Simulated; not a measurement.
# Pd6Cd2, PBE: a self-consistent calculation at fixed positions

Program: an electronic-structure code (development build), plane waves with its own PAW datasets. The cell is a known structure type with other elements put in, then strained and with its atoms displaced. It was generated, and needn't be a real material.

## Input

Lengths are in Å, energies in eV and positions fractional. Keys for the starting density, mixing and convergence are left out.

```yaml
crystal:
  lattice:
    - [-0.032212, 0.007046, 6.11594]
    - [5.036263, -3.631386, 3.028015]
    - [4.961563, 3.480406, -3.079889]
  atoms:
    - { symbol: Pd, position: [0.51997, 0.017224, 0.470889] }
    - { symbol: Pd, position: [0.012579, 0.025651, 0.519294] }
    - { symbol: Pd, position: [0.590522, 0.450949, 0.042299] }
    - { symbol: Pd, position: [0.004284, 0.499389, 0.000358] }
    - { symbol: Cd, position: [0.4782, 0.969941, 0.01497] }
    - { symbol: Pd, position: [0.493423, 0.505007, 0.486618] }
    - { symbol: Pd, position: [0.956167, 0.496256, 0.465578] }
    - { symbol: Cd, position: [0.043381, 0.981944, 0.011214] }
kpoints:
  mp_grid: { grid: [4, 3, 3], shift: [0.0, 0.5, 0.0] }
magnetization:
  spin_polarized: false
scf:
  occupations: { method: fermi_dirac }
  lower_state_search: "off"
hamiltonian:
  pseudopotentials: { kind: paw }
  xc: pbe
basis:
  ecutwfc: 420
```

## Result

- Free energy: -58339.6013 eV per cell, -7292.4502 eV per atom (its zero depends on the PAW datasets)
- Energy extrapolated to zero smearing: -58339.4050 eV per cell
- Valence electrons: 148
- k-points at the start of the run: 19
- Spin: not polarised

Electrons near each atom are the smooth valence density's integral over a sphere (radii in Å: Pd 1.40, Cd 1.40). The spheres may overlap, only waves up to 11 Å⁻¹ are summed, and the values aren't ionic charges.

| Atom | Electrons |
|---|---|
| Pd 1 | 16.86 |
| Pd 2 | 16.86 |
| Pd 3 | 16.88 |
| Pd 4 | 16.85 |
| Cd 5 | 18.55 |
| Pd 6 | 16.82 |
| Pd 7 | 16.86 |
| Cd 8 | 18.53 |

Long-wave Fourier components of the smooth valence density, as its integral over the cell times exp(-iG·r), in electrons:

| h k l | d, Å | Re | Im |
|---|---|---|---|
| 0 1 0 | 5.881 | 3.56 | -3.73 |
| 0 0 1 | 5.716 | 3.63 | -12.8 |
| 1 0 -1 | 5.241 | 0.12 | -10.1 |
| 1 1 0 | 5.192 | 0.83 | -16.4 |
| 0 1 1 | 4.997 | 3.55 | 9.23 |
| 1 0 0 | 4.643 | 1.40 | 4.98 |
| 1 1 -1 | 4.634 | 0.19 | -9.83 |
| 0 1 -1 | 3.558 | 4.97 | -0.08 |
| 1 -1 -1 | 3.449 | -3.05 | -16.8 |
| 1 2 0 | 3.418 | 0.94 | -5.07 |
| 1 0 -2 | 3.378 | 1.93 | 1.38 |
| 1 1 1 | 3.356 | -2.48 | -3.75 |
| 2 1 -1 | 3.058 | 3.60 | 21.5 |
| 0 2 1 | 3.053 | 3.69 | 12.1 |

This state isn't known to be the ground state.
